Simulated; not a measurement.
# Zn2AgAu, PBE with spin-orbit coupling: a self-consistent calculation at fixed positions

Program: an electronic-structure code (development build), plane waves with its own PAW datasets. The cell matches entry 2310025 of the Crystallography Open Database, at 0.998 times its volume per atom.

## Input

Lengths are in Å, energies in eV and positions fractional. Keys for the starting density, mixing and convergence are left out.

```yaml
crystal:
  lattice:
    - [0.0, 3.1458921, 3.1458921]
    - [3.1458921, 0.0, 3.1458921]
    - [3.1458921, 3.1458921, 0.0]
  atoms:
    - { symbol: Zn, position: [0.25, 0.25, 0.25] }
    - { symbol: Zn, position: [0.75, 0.75, 0.75] }
    - { symbol: Ag, position: [0.0, 0.0, 0.0] }
    - { symbol: Au, position: [0.5, 0.5, 0.5] }
kpoints:
  mp_grid: { grid: [5, 5, 5], shift: [0.0, 0.0, 0.0] }
magnetization:
  noncollinear: true
  spin_orbit: true
scf:
  occupations: { method: fermi_dirac, width: 0.0253 }
hamiltonian:
  pseudopotentials: { kind: paw_fr }
  xc: pbe
basis:
  ecutwfc: 420
```

## Result

- Free energy: -27418.5264 eV per cell, -6854.6316 eV per atom (its zero depends on the PAW datasets)
- Energy extrapolated to zero smearing: -27418.5228 eV per cell
- Valence electrons: 62
- k-points at the start of the run: 10
- Spin: spinor wavefunctions, with every site's spin moment under 0.01 μB

Electrons near each atom are the smooth valence density's integral over a sphere (radii in Å: Zn 1.40, Ag 1.40, Au 1.40). The spheres may overlap, only waves up to 11 Å⁻¹ are summed, and the values aren't ionic charges.

| Atom | Electrons |
|---|---|
| Zn 1 | 11.41 |
| Zn 2 | 11.41 |
| Ag 3 | 18.18 |
| Au 4 | 17.93 |

Long-wave Fourier components of the smooth valence density, as its integral over the cell times exp(-iG·r), in electrons:

| h k l | d, Å | Re | Im |
|---|---|---|---|
| 0 0 1 | 3.633 | 0.70 | 0.00 |
| 0 1 0 | 3.633 | 0.70 | 0.00 |
| 1 0 0 | 3.633 | 0.70 | 0.00 |
| 1 1 1 | 3.633 | 0.70 | 0.00 |
| 0 1 1 | 3.146 | 7.94 | 0.00 |
| 1 0 1 | 3.146 | 7.94 | 0.00 |
| 1 1 0 | 3.146 | 7.94 | 0.00 |
| 0 1 -1 | 2.224 | 31.6 | 0.00 |
| 1 0 -1 | 2.224 | 31.6 | 0.00 |
| 1 1 2 | 2.224 | 31.6 | 0.00 |
| 1 2 1 | 2.224 | 31.6 | 0.00 |
| 1 -1 0 | 2.224 | 31.6 | 0.00 |
| 2 1 1 | 2.224 | 31.6 | 0.00 |
| 0 1 2 | 1.897 | 1.37 | 0.00 |

This state isn't known to be the ground state.
